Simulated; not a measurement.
# W3Zr2, a composed functional: a self-consistent calculation at fixed positions

Program: an electronic-structure code (development build), plane waves with its own PAW datasets. The cell is a crystal's, with a point defect. It was generated, and needn't be a real material.

## Input

Lengths are in Å, energies in eV and positions fractional. Keys for the starting density, mixing and convergence are left out.

```yaml
crystal:
  lattice:
    - [0.005167, 3.817423, 3.82314]
    - [3.81067, 0.001171, 3.827136]
    - [3.812201, 3.82295, -0.00036]
  atoms:
    - { symbol: W, position: [0.634003, 0.608427, 0.64607] }
    - { symbol: W, position: [0.131672, 0.638161, 0.627151] }
    - { symbol: W, position: [0.619227, 0.118654, 0.632201] }
    - { symbol: Zr, position: [0.993391, 0.985281, 0.027153] }
    - { symbol: Zr, position: [0.243019, 0.257707, 0.265861] }
kpoints:
  mp_grid: { grid: [4, 4, 4], shift: [0.0, 0.5, 0.0] }
magnetization:
  spin_polarized: false
scf:
  occupations: { method: gaussian, width: 0.0314 }
  lower_state_search: "off"
hamiltonian:
  pseudopotentials: { kind: paw }
  xc: { exchange: { b88: 0.86, rpw86: 0.14 }, correlation: pbe }
basis:
  ecutwfc: 420
```

## Result

- Free energy: -39681.0677 eV per cell, -7936.2135 eV per atom (its zero depends on the PAW datasets)
- Energy extrapolated to zero smearing: -39681.0658 eV per cell
- Valence electrons: 66
- k-points at the start of the run: 32
- Spin: not polarised

Electrons near each atom are the smooth valence density's integral over a sphere (radii in Å: W 1.40, Zr 1.40). The spheres may overlap, only waves up to 11 Å⁻¹ are summed, and the values aren't ionic charges.

| Atom | Electrons |
|---|---|
| W 1 | 12.45 |
| W 2 | 12.45 |
| W 3 | 12.44 |
| Zr 4 | 9.93 |
| Zr 5 | 9.94 |

Long-wave Fourier components of the smooth valence density, as its integral over the cell times exp(-iG·r), in electrons:

| h k l | d, Å | Re | Im |
|---|---|---|---|
| 0 0 1 | 4.411 | -12.8 | 13.2 |
| 1 1 1 | 4.411 | 1.88 | 0.98 |
| 0 1 0 | 4.409 | 0.86 | -0.24 |
| 1 0 0 | 4.403 | 1.34 | -0.93 |
| 1 1 0 | 3.825 | 0.82 | 10.1 |
| 1 0 1 | 3.820 | -1.35 | -9.57 |
| 0 1 1 | 3.809 | -1.05 | -8.60 |
| 0 1 -1 | 2.704 | 16.2 | 2.09 |
| 2 1 1 | 2.701 | 4.19 | 2.17 |
| 1 2 1 | 2.700 | 3.79 | -2.51 |
| 1 1 2 | 2.699 | 16.3 | -1.77 |
| 1 0 -1 | 2.698 | 16.3 | 2.97 |
| 1 -1 0 | 2.695 | 3.88 | -1.05 |
| 1 2 0 | 2.307 | 6.16 | 10.3 |

This state isn't known to be the ground state.
